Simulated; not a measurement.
# Ag4Bi4Li8F, r2SCAN: a self-consistent calculation at fixed positions

Program: an electronic-structure code (development build), plane waves with its own PAW datasets. The cell is a crystal's, with a point defect. It was generated, and needn't be a real material.

## Input

Lengths are in Å, energies in eV and positions fractional. Keys for the starting density, mixing and convergence are left out.

```yaml
crystal:
  lattice:
    - [-3.257086, 6.581776, 3.289254]
    - [3.317945, -3.273685, 6.60496]
    - [3.304021, 3.303437, 0.021838]
  atoms:
    - { symbol: Ag, position: [0.372824, 0.56386, 0.317614] }
    - { symbol: Ag, position: [0.357028, 0.05321, 0.810297] }
    - { symbol: Ag, position: [0.86932, 0.317255, 0.077575] }
    - { symbol: Ag, position: [0.886974, 0.81706, 0.556738] }
    - { symbol: Bi, position: [0.003768, 0.001042, 0.99081] }
    - { symbol: Bi, position: [0.987306, 0.494554, 0.49908] }
    - { symbol: Bi, position: [0.503375, 0.749277, 0.746554] }
    - { symbol: Bi, position: [0.507968, 0.25476, 0.245438] }
    - { symbol: Li, position: [0.248215, 0.38176, 0.871495] }
    - { symbol: Li, position: [0.244286, 0.89162, 0.386971] }
    - { symbol: Li, position: [0.740924, 0.129091, 0.612882] }
    - { symbol: Li, position: [0.764037, 0.631524, 0.124093] }
    - { symbol: Li, position: [0.121744, 0.188346, 0.441462] }
    - { symbol: Li, position: [0.128036, 0.680955, 0.922305] }
    - { symbol: Li, position: [0.614233, 0.93887, 0.182941] }
    - { symbol: Li, position: [0.62741, 0.436292, 0.696022] }
    - { symbol: F, position: [0.077048, 0.231671, 0.823972] }
kpoints:
  mp_grid: { grid: [3, 3, 4], shift: [0.0, 0.5, 0.5] }
magnetization:
  spin_polarized: false
scf:
  occupations: { method: fermi_dirac }
  lower_state_search: "off"
hamiltonian:
  pseudopotentials: { kind: paw }
  xc: r2scan
basis:
  ecutwfc: 500
```

## Result

- Free energy: -82513.8354 eV per cell, -4853.7550 eV per atom (its zero depends on the PAW datasets)
- Energy extrapolated to zero smearing: -82513.8091 eV per cell
- Valence electrons: 167
- k-points at the start of the run: 18
- Spin: not polarised

Electrons near each atom are the smooth valence density's integral over a sphere (radii in Å: Ag 1.40, Bi 1.40, Li 1.40, F 0.96). The spheres may overlap, only waves up to 11 Å⁻¹ are summed, and the values aren't ionic charges.

| Atom | Electrons |
|---|---|
| Ag 1 | 18.14 |
| Ag 2 | 18.20 |
| Ag 3 | 18.41 |
| Ag 4 | 18.18 |
| Bi 5 | 13.24 |
| Bi 6 | 13.07 |
| Bi 7 | 13.03 |
| Bi 8 | 13.04 |
| Li 9 | 3.32 |
| Li 10 | 2.67 |
| Li 11 | 2.60 |
| Li 12 | 2.62 |
| Li 13 | 3.37 |
| Li 14 | 2.71 |
| Li 15 | 2.69 |
| Li 16 | 2.75 |
| F 17 | 6.98 |

Long-wave Fourier components of the smooth valence density, as its integral over the cell times exp(-iG·r), in electrons:

| h k l | d, Å | Re | Im |
|---|---|---|---|
| 0 1 0 | 7.961 | 0.74 | -6.25 |
| 1 0 0 | 7.575 | 8.11 | -3.57 |
| 1 -1 0 | 6.035 | 3.18 | 2.31 |
| 1 1 0 | 5.067 | 1.01 | -9.31 |
| 1 0 1 | 4.471 | 7.62 | 3.79 |
| 0 0 1 | 4.458 | 1.06 | 4.84 |
| 0 1 1 | 3.992 | 3.42 | 0.08 |
| 0 2 0 | 3.981 | -3.18 | 1.93 |
| 1 -1 1 | 3.972 | -2.05 | 7.15 |
| 1 1 1 | 3.829 | 35.1 | -53.0 |
| 1 -2 0 | 3.806 | 28.4 | -47.3 |
| 0 1 -1 | 3.795 | 27.2 | -53.7 |
| 2 0 0 | 3.787 | 32.0 | 44.2 |
| 2 -1 0 | 3.676 | 5.70 | -3.28 |

This state isn't known to be the ground state.
